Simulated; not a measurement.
# Y4Sn2S10, r2SCAN: a self-consistent calculation at fixed positions

Program: an electronic-structure code (development build), plane waves with its own PAW datasets. The cell is a known structure type with other elements put in, then strained and with its atoms displaced. It was generated, and needn't be a real material.

## Input

Lengths are in Å, energies in eV and positions fractional. Keys for the starting density, mixing and convergence are left out.

```yaml
crystal:
  lattice:
    - [7.910489, 0.095699, 0.093436]
    - [0.138129, 11.139837, -0.065727]
    - [0.047213, -0.02301, 3.997383]
  atoms:
    - { symbol: "Y", position: [0.439711, 0.173554, 0.500142] }
    - { symbol: "Y", position: [0.564277, 0.830197, 0.498972] }
    - { symbol: "Y", position: [0.939498, 0.327503, 0.503958] }
    - { symbol: "Y", position: [0.056791, 0.673481, 0.499505] }
    - { symbol: Sn, position: [0.999105, 0.002225, 0.99685] }
    - { symbol: Sn, position: [0.498671, 0.502237, 0.014864] }
    - { symbol: S, position: [0.817895, 0.081032, 0.498203] }
    - { symbol: S, position: [0.187791, 0.923939, 0.506181] }
    - { symbol: S, position: [0.317152, 0.42351, 0.503031] }
    - { symbol: S, position: [0.681092, 0.577595, 0.490648] }
    - { symbol: S, position: [0.153771, 0.199503, 0.994691] }
    - { symbol: S, position: [0.847489, 0.8001, 0.006547] }
    - { symbol: S, position: [0.648654, 0.302855, 0.000845] }
    - { symbol: S, position: [0.348773, 0.700133, 0.002714] }
    - { symbol: S, position: [0.504933, 0.997828, 0.008779] }
    - { symbol: S, position: [0.005399, 0.495086, 0.002893] }
kpoints:
  mp_grid: { grid: [3, 2, 5], shift: [0.5, 0.5, 0.0] }
magnetization:
  spin_polarized: false
scf:
  occupations: { method: fermi_dirac, width: 0.0176 }
  lower_state_search: "off"
hamiltonian:
  pseudopotentials: { kind: paw }
  xc: r2scan
basis:
  ecutwfc: 500
```

## Result

- Free energy: -36600.1660 eV per cell, -2287.5104 eV per atom (its zero depends on the PAW datasets)
- Energy extrapolated to zero smearing: -36600.1660 eV per cell
- Valence electrons: 132
- k-points at the start of the run: 15
- Spin: not polarised

Electrons near each atom are the smooth valence density's integral over a sphere (radii in Å: Y 1.40, Sn 1.40, S 1.32). The spheres may overlap, only waves up to 11 Å⁻¹ are summed, and the values aren't ionic charges.

| Atom | Electrons |
|---|---|
| Y 1 | 8.63 |
| Y 2 | 8.65 |
| Y 3 | 8.64 |
| Y 4 | 8.62 |
| Sn 5 | 12.16 |
| Sn 6 | 12.21 |
| S 7 | 5.35 |
| S 8 | 5.33 |
| S 9 | 5.34 |
| S 10 | 5.35 |
| S 11 | 5.37 |
| S 12 | 5.37 |
| S 13 | 5.38 |
| S 14 | 5.37 |
| S 15 | 5.43 |
| S 16 | 5.41 |

Long-wave Fourier components of the smooth valence density, as its integral over the cell times exp(-iG·r), in electrons:

| h k l | d, Å | Re | Im |
|---|---|---|---|
| 0 1 0 | 11.137 | 0.00 | -0.27 |
| 1 0 0 | 7.907 | -0.21 | 0.19 |
| 1 1 0 | 6.524 | 9.01 | -0.04 |
| 1 -1 0 | 6.373 | 9.65 | 0.79 |
| 0 2 0 | 5.568 | 9.42 | 0.01 |
| 1 2 0 | 4.607 | -4.75 | -0.47 |
| 1 -2 0 | 4.501 | 4.03 | -0.07 |
| 0 0 1 | 3.996 | 0.56 | -1.08 |
| 2 0 0 | 3.954 | 31.6 | -0.12 |
| 0 1 -1 | 3.776 | -0.64 | -0.99 |
| 2 1 0 | 3.755 | 7.25 | -0.38 |
| 0 1 1 | 3.747 | 0.49 | 1.18 |
| 0 3 0 | 3.712 | -0.12 | -0.06 |
| 2 -1 0 | 3.697 | -7.86 | 0.01 |

This state isn't known to be the ground state.
